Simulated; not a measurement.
# FeF6Rb2La, HSE06: a self-consistent calculation at fixed positions

Program: an electronic-structure code (development build), plane waves with its own PAW datasets. The cell is a known structure type with other elements put in, at an estimated volume. It was generated, and needn't be a real material.

## Input

Lengths are in Å, energies in eV and positions fractional. Keys for the starting density, mixing and convergence are left out.

```yaml
crystal:
  lattice:
    - [0.0, 4.388589, 4.388589]
    - [4.388589, 0.0, 4.388589]
    - [4.388589, 4.388589, 0.0]
  atoms:
    - { symbol: Fe, position: [0.0, 0.0, 0.0] }
    - { symbol: F, position: [0.7843, 0.2157, 0.2157] }
    - { symbol: F, position: [0.2157, 0.7843, 0.2157] }
    - { symbol: F, position: [0.2157, 0.7843, 0.7843] }
    - { symbol: F, position: [0.7843, 0.2157, 0.7843] }
    - { symbol: F, position: [0.2157, 0.2157, 0.7843] }
    - { symbol: F, position: [0.7843, 0.7843, 0.2157] }
    - { symbol: Rb, position: [0.25, 0.25, 0.25] }
    - { symbol: Rb, position: [0.75, 0.75, 0.75] }
    - { symbol: La, position: [0.5, 0.5, 0.5] }
kpoints:
  mp_grid: { grid: [2, 2, 2], shift: [0, 0, 0] }
magnetization:
  spin_polarized: false
scf:
  occupations: { method: fermi_dirac }
hamiltonian:
  pseudopotentials: { kind: paw }
  xc: hse06
basis:
  ecutwfc: 420
```

## Result

The hybrid ran on the mesh above. Its free energy and density were then corrected to a 4×4×4 mesh, by adding the change that a PBE run showed between the two meshes.

- Free energy: -22130.8106 eV per cell, -2213.0811 eV per atom (its zero depends on the PAW datasets)
- Valence electrons: 87
- k-points at the start of the run: 3
- Spin: not polarised

Electrons near each atom are the smooth valence density's integral over a sphere (radii in Å: Fe 1.40, F 0.96, Rb 1.40, La 1.40). The spheres may overlap, only waves up to 11 Å⁻¹ are summed, and the values aren't ionic charges.

| Atom | Electrons |
|---|---|
| Fe 1 | 16.86 |
| F 2 | 6.78 |
| F 3 | 6.78 |
| F 4 | 6.78 |
| F 5 | 6.78 |
| F 6 | 6.78 |
| F 7 | 6.78 |
| Rb 8 | 7.46 |
| Rb 9 | 7.46 |
| La 10 | 8.17 |

Long-wave Fourier components of the smooth valence density, as its integral over the cell times exp(-iG·r), in electrons:

| h k l | d, Å | Re | Im |
|---|---|---|---|
| 0 0 1 | 5.067 | 15.0 | 0.00 |
| 0 1 0 | 5.067 | 15.0 | 0.00 |
| 1 0 0 | 5.067 | 15.0 | 0.00 |
| 1 1 1 | 5.067 | 15.0 | 0.00 |
| 0 1 1 | 4.389 | 21.7 | 0.00 |
| 1 0 1 | 4.389 | 21.7 | 0.00 |
| 1 1 0 | 4.389 | 21.7 | 0.00 |
| 0 1 -1 | 3.103 | 15.3 | 0.00 |
| 1 0 -1 | 3.103 | 15.3 | 0.00 |
| 1 1 2 | 3.103 | 15.3 | 0.00 |
| 1 2 1 | 3.103 | 15.3 | 0.00 |
| 1 -1 0 | 3.103 | 15.3 | 0.00 |
| 2 1 1 | 3.103 | 15.3 | 0.00 |
| 0 1 2 | 2.646 | 5.57 | 0.00 |

This state isn't known to be the ground state.
